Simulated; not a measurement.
# Si2NdRu2, r2SCAN: a self-consistent calculation at fixed positions

Program: an electronic-structure code (development build), plane waves with its own PAW datasets. The cell is disordered. It was generated, and needn't be a real material.

## Input

Lengths are in Å, energies in eV and positions fractional. Keys for the starting density, mixing and convergence are left out.

```yaml
crystal:
  lattice:
    - [4.826669, -0.248103, -0.087209]
    - [-0.907408, 5.312632, -0.251623]
    - [-0.116506, -0.920718, 3.606616]
  atoms:
    - { symbol: Si, position: [0.685443, 0.208804, 0.310299] }
    - { symbol: Si, position: [0.118582, 0.330743, 0.567084] }
    - { symbol: Nd, position: [0.811738, 0.737242, 0.69775] }
    - { symbol: Ru, position: [0.388501, 0.058627, 0.743108] }
    - { symbol: Ru, position: [0.28242, 0.61792, 0.19031] }
kpoints:
  mp_grid: { grid: [4, 4, 5], shift: [0.0, 0.0, 0.0] }
magnetization:
  spin_polarized: false
scf:
  occupations: { method: tetrahedron }
hamiltonian:
  pseudopotentials: { kind: paw }
  xc: r2scan
basis:
  ecutwfc: 500
```

## Result

- Free energy: -20401.8746 eV per cell, -4080.3749 eV per atom (its zero depends on the PAW datasets)
- Valence electrons: 54
- k-points at the start of the run: 42
- Spin: not polarised

Electrons near each atom are the smooth valence density's integral over a sphere (radii in Å: Si 1.40, Nd 1.40, Ru 1.40). The spheres may overlap, only waves up to 11 Å⁻¹ are summed, and the values aren't ionic charges.

| Atom | Electrons |
|---|---|
| Si 1 | 3.82 |
| Si 2 | 3.91 |
| Nd 3 | 11.67 |
| Ru 4 | 15.40 |
| Ru 5 | 15.23 |

Long-wave Fourier components of the smooth valence density, as its integral over the cell times exp(-iG·r), in electrons:

| h k l | d, Å | Re | Im |
|---|---|---|---|
| 0 1 0 | 5.026 | 1.12 | 9.66 |
| 1 0 0 | 4.692 | -7.90 | -11.2 |
| 1 -1 0 | 3.927 | -5.57 | -2.54 |
| 0 0 1 | 3.552 | -1.14 | 7.42 |
| 0 1 -1 | 3.422 | -5.35 | -14.2 |
| 1 1 0 | 3.084 | -7.96 | 5.05 |
| 1 0 -1 | 2.986 | 5.29 | -2.30 |
| 1 -1 1 | 2.849 | 14.5 | 9.42 |
| 1 0 1 | 2.700 | -7.91 | -6.90 |
| 1 1 -1 | 2.687 | -1.36 | 22.1 |
| 0 1 1 | 2.562 | 0.68 | 13.8 |
| 0 2 0 | 2.513 | 1.03 | -14.0 |
| 1 -2 0 | 2.474 | 3.44 | -14.9 |
| 1 -1 -1 | 2.462 | -17.5 | -1.43 |

This state isn't known to be the ground state.
